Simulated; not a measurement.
# Sr2Ni2O4, PBE: a self-consistent calculation at fixed positions

Program: an electronic-structure code (development build), plane waves with its own PAW datasets. The cell matches entry 2002309 of the Crystallography Open Database, at 1.022 times its volume per atom.

## Input

Lengths are in Å, energies in eV and positions fractional. Keys for the starting density, mixing and convergence are left out.

```yaml
crystal:
  lattice:
    - [3.606561, 0.0, 0.0]
    - [1.80328, -8.239395, 0.0]
    - [0.0, 0.0, -3.942945]
  atoms:
    - { symbol: Sr, position: [0.331, 0.338, 0.75] }
    - { symbol: Sr, position: [0.669, 0.662, 0.25] }
    - { symbol: Ni, position: [0.061, 0.878, 0.75], spin: 2, spin_axis: [-0.54653, 0.28643, 0.78693] }
    - { symbol: Ni, position: [0.939, 0.122, 0.25], spin: 2, spin_axis: [-0.23327, 0.4412, 0.86656] }
    - { symbol: O, position: [0.945, 0.11, 0.75] }
    - { symbol: O, position: [0.055, 0.89, 0.25] }
    - { symbol: O, position: [0.181, 0.638, 0.75] }
    - { symbol: O, position: [0.819, 0.362, 0.25] }
kpoints:
  mp_grid: { grid: [5, 3, 5], shift: [0.5, 0.5, 0.0] }
magnetization:
  noncollinear: true
  spin_orbit: false
scf:
  occupations: { method: fermi_dirac }
hamiltonian:
  pseudopotentials: { kind: paw }
  xc: pbe
basis:
  ecutwfc: 420
```

## Result

- Free energy: -21041.8564 eV per cell, -2630.2320 eV per atom (its zero depends on the PAW datasets)
- Energy extrapolated to zero smearing: -21041.7888 eV per cell
- Valence electrons: 80
- k-points at the start of the run: 24
- Spin: spinor wavefunctions
- Total spin moment of the cell: about (-0.3, 0.3, 0.6) μB

Electrons near each atom are the smooth valence density's integral over a sphere (radii in Å: Sr 1.40, Ni 1.38, O 0.95). The spheres may overlap, only waves up to 11 Å⁻¹ are summed, and the values aren't ionic charges. The spin moments are the program's own, under a smooth weight round each atom that overlaps its neighbours', so an atom can show some of a neighbour's spin and they needn't add up to the total.

| Atom | Electrons | Spin moment (x, y, z), μB |
|---|---|---|
| Sr 1 | 8.13 | 0.00, 0.00, 0.00 |
| Sr 2 | 8.13 | 0.00, 0.00, 0.00 |
| Ni 3 | 17.96 | -0.12, 0.11, 0.24 |
| Ni 4 | 17.96 | -0.12, 0.11, 0.24 |
| O 5 | 5.65 | -0.03, 0.03, 0.07 |
| O 6 | 5.65 | -0.03, 0.03, 0.07 |
| O 7 | 5.61 | -0.01, 0.01, 0.01 |
| O 8 | 5.61 | -0.01, 0.01, 0.01 |

Long-wave Fourier components of the smooth valence density, as its integral over the cell times exp(-iG·r), in electrons:

| h k l | d, Å | Re | Im |
|---|---|---|---|
| 0 1 0 | 8.239 | 16.9 | 0.00 |
| 0 2 0 | 4.120 | -4.32 | 0.00 |
| 0 1 1 | 3.557 | -12.0 | 0.00 |
| 0 1 -1 | 3.557 | 12.0 | 0.00 |
| 1 0 0 | 3.523 | 34.6 | 0.00 |
| 1 1 0 | 3.523 | 34.6 | 0.00 |
| 1 2 0 | 3.015 | 16.1 | 0.00 |
| 1 -1 0 | 3.015 | 16.1 | 0.00 |
| 0 2 1 | 2.849 | -17.0 | 0.00 |
| 0 2 -1 | 2.849 | 17.0 | 0.00 |
| 0 3 0 | 2.747 | -5.68 | 0.00 |
| 1 0 1 | 2.627 | 21.0 | 0.00 |
| 1 0 -1 | 2.627 | -21.0 | 0.00 |
| 1 1 1 | 2.627 | -21.0 | 0.00 |

This state isn't known to be the ground state.
